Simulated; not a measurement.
# Cu2K2F2, r2SCANh: a self-consistent calculation at fixed positions

Program: an electronic-structure code (development build), plane waves with its own PAW datasets. The cell is a known structure type with other elements put in, at an estimated volume. It was generated, and needn't be a real material.

## Input

Lengths are in Å, energies in eV and positions fractional. Keys for the starting density, mixing and convergence are left out.

```yaml
crystal:
  lattice:
    - [2.01205, 3.48497, 0.0]
    - [-2.01205, 3.48497, 0.0]
    - [0.0, 0.0, 8.977534]
  atoms:
    - { symbol: Cu, position: [0.3333, 0.3334, 0.75] }
    - { symbol: Cu, position: [0.6666, 0.6667, 0.25] }
    - { symbol: K, position: [0.0, 0.0, 0.0] }
    - { symbol: K, position: [0.0, 0.0, 0.5] }
    - { symbol: F, position: [0.3333, 0.3334, 0.25] }
    - { symbol: F, position: [0.6666, 0.6667, 0.75] }
kpoints:
  mp_grid: { grid: [4, 4, 1], shift: [0, 0, 0] }
magnetization:
  spin_polarized: false
scf:
  occupations: { method: cold, width: 0.2598 }
hamiltonian:
  pseudopotentials: { kind: paw }
  xc: r2scanh
basis:
  ecutwfc: 500
```

## Result

The hybrid ran on the mesh above. Its free energy and density were then corrected to a 5×5×2 mesh, by adding the change that an r2SCAN run showed between the two meshes.

- Free energy: -17963.1243 eV per cell, -2993.8541 eV per atom (its zero depends on the PAW datasets)
- Valence electrons: 70
- k-points at the start of the run: 7
- Spin: not polarised

Electrons near each atom are the smooth valence density's integral over a sphere (radii in Å: Cu 1.40, K 1.40, F 0.96). The spheres may overlap, only waves up to 11 Å⁻¹ are summed, and the values aren't ionic charges.

| Atom | Electrons |
|---|---|
| Cu 1 | 18.11 |
| Cu 2 | 18.11 |
| K 3 | 7.86 |
| K 4 | 7.86 |
| F 5 | 6.65 |
| F 6 | 6.65 |

Long-wave Fourier components of the smooth valence density, as its integral over the cell times exp(-iG·r), in electrons:

| h k l | d, Å | Re | Im |
|---|---|---|---|
| 0 0 2 | 4.489 | -33.1 | 0.00 |
| 0 1 0 | 3.485 | -10.1 | 0.01 |
| 1 0 0 | 3.485 | -10.1 | -0.01 |
| 1 1 0 | 3.485 | -10.1 | 0.00 |
| 0 1 1 | 3.249 | 16.3 | -0.01 |
| 0 1 -1 | 3.249 | -16.3 | 0.01 |
| 1 0 1 | 3.249 | 16.3 | 0.01 |
| 1 0 -1 | 3.249 | -16.3 | -0.01 |
| 1 1 1 | 3.249 | -16.3 | 0.00 |
| 1 1 -1 | 3.249 | 16.3 | 0.00 |
| 0 1 2 | 2.753 | 28.6 | -0.01 |
| 0 1 -2 | 2.753 | 28.6 | -0.01 |
| 1 0 2 | 2.753 | 28.6 | 0.01 |
| 1 0 -2 | 2.753 | 28.6 | 0.01 |

This state isn't known to be the ground state.
